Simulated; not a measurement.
# C2Sb2O6, a composed functional: a self-consistent calculation at fixed positions

Program: an electronic-structure code (development build), plane waves with its own PAW datasets. The cell is a known structure type with other elements put in, at an estimated volume. It was generated, and needn't be a real material.

## Input

Lengths are in Å, energies in eV and positions fractional. Keys for the starting density, mixing and convergence are left out.

```yaml
crystal:
  lattice:
    - [2.498695, 4.327866, 0.0]
    - [-2.498695, 4.327866, 0.0]
    - [0.0, -2.885241, 5.006506]
  atoms:
    - { symbol: C, position: [0.6391, 0.6391, 0.9173] }
    - { symbol: C, position: [0.3609, 0.3609, 0.0827] }
    - { symbol: Sb, position: [0.83904, 0.83904, 0.51712] }
    - { symbol: Sb, position: [0.16096, 0.16096, 0.48288] }
    - { symbol: O, position: [0.8099, 0.0413, 0.2914] }
    - { symbol: O, position: [0.4402, 0.8099, 0.2914] }
    - { symbol: O, position: [0.0413, 0.4402, 0.2914] }
    - { symbol: O, position: [0.1901, 0.9587, 0.7086] }
    - { symbol: O, position: [0.5598, 0.1901, 0.7086] }
    - { symbol: O, position: [0.9587, 0.5598, 0.7086] }
kpoints:
  mp_grid: { grid: [4, 4, 4], shift: [0.0, 0.0, 0.5] }
magnetization:
  spin_polarized: false
scf:
  occupations: { method: fermi_dirac }
  lower_state_search: "off"
hamiltonian:
  pseudopotentials: { kind: paw }
  xc: { exchange: r2scan, correlation: pbesol }
basis:
  ecutwfc: 500
```

## Result

- Free energy: -16919.0486 eV per cell, -1691.9049 eV per atom (its zero depends on the PAW datasets)
- Energy extrapolated to zero smearing: -16918.9404 eV per cell
- Valence electrons: 74
- k-points at the start of the run: 12
- Spin: not polarised

Electrons near each atom are the smooth valence density's integral over a sphere (radii in Å: C 1.06, Sb 1.40, O 0.95). The spheres may overlap, only waves up to 11 Å⁻¹ are summed, and the values aren't ionic charges.

| Atom | Electrons |
|---|---|
| C 1 | 2.85 |
| C 2 | 2.85 |
| Sb 3 | 15.06 |
| Sb 4 | 15.06 |
| O 5 | 5.92 |
| O 6 | 5.92 |
| O 7 | 5.92 |
| O 8 | 5.92 |
| O 9 | 5.92 |
| O 10 | 5.92 |

Long-wave Fourier components of the smooth valence density, as its integral over the cell times exp(-iG·r), in electrons:

| h k l | d, Å | Re | Im |
|---|---|---|---|
| 0 0 1 | 5.006 | -26.3 | 0.00 |
| 0 1 0 | 4.159 | 12.1 | 0.00 |
| 1 0 0 | 4.159 | 12.1 | 0.00 |
| 1 1 -1 | 4.159 | 12.1 | 0.00 |
| 0 1 -1 | 3.750 | -13.8 | 0.00 |
| 1 0 -1 | 3.750 | -13.8 | 0.00 |
| 1 1 0 | 3.750 | -13.8 | 0.00 |
| 0 1 1 | 2.836 | -12.2 | 0.00 |
| 1 0 1 | 2.836 | -12.2 | 0.00 |
| 1 1 -2 | 2.836 | -12.2 | 0.00 |
| 0 0 2 | 2.503 | -3.90 | 0.00 |
| 1 -1 0 | 2.499 | 7.21 | 0.00 |
| 1 2 -1 | 2.499 | 7.21 | 0.00 |
| 2 1 -1 | 2.499 | 7.21 | 0.00 |

This state isn't known to be the ground state.
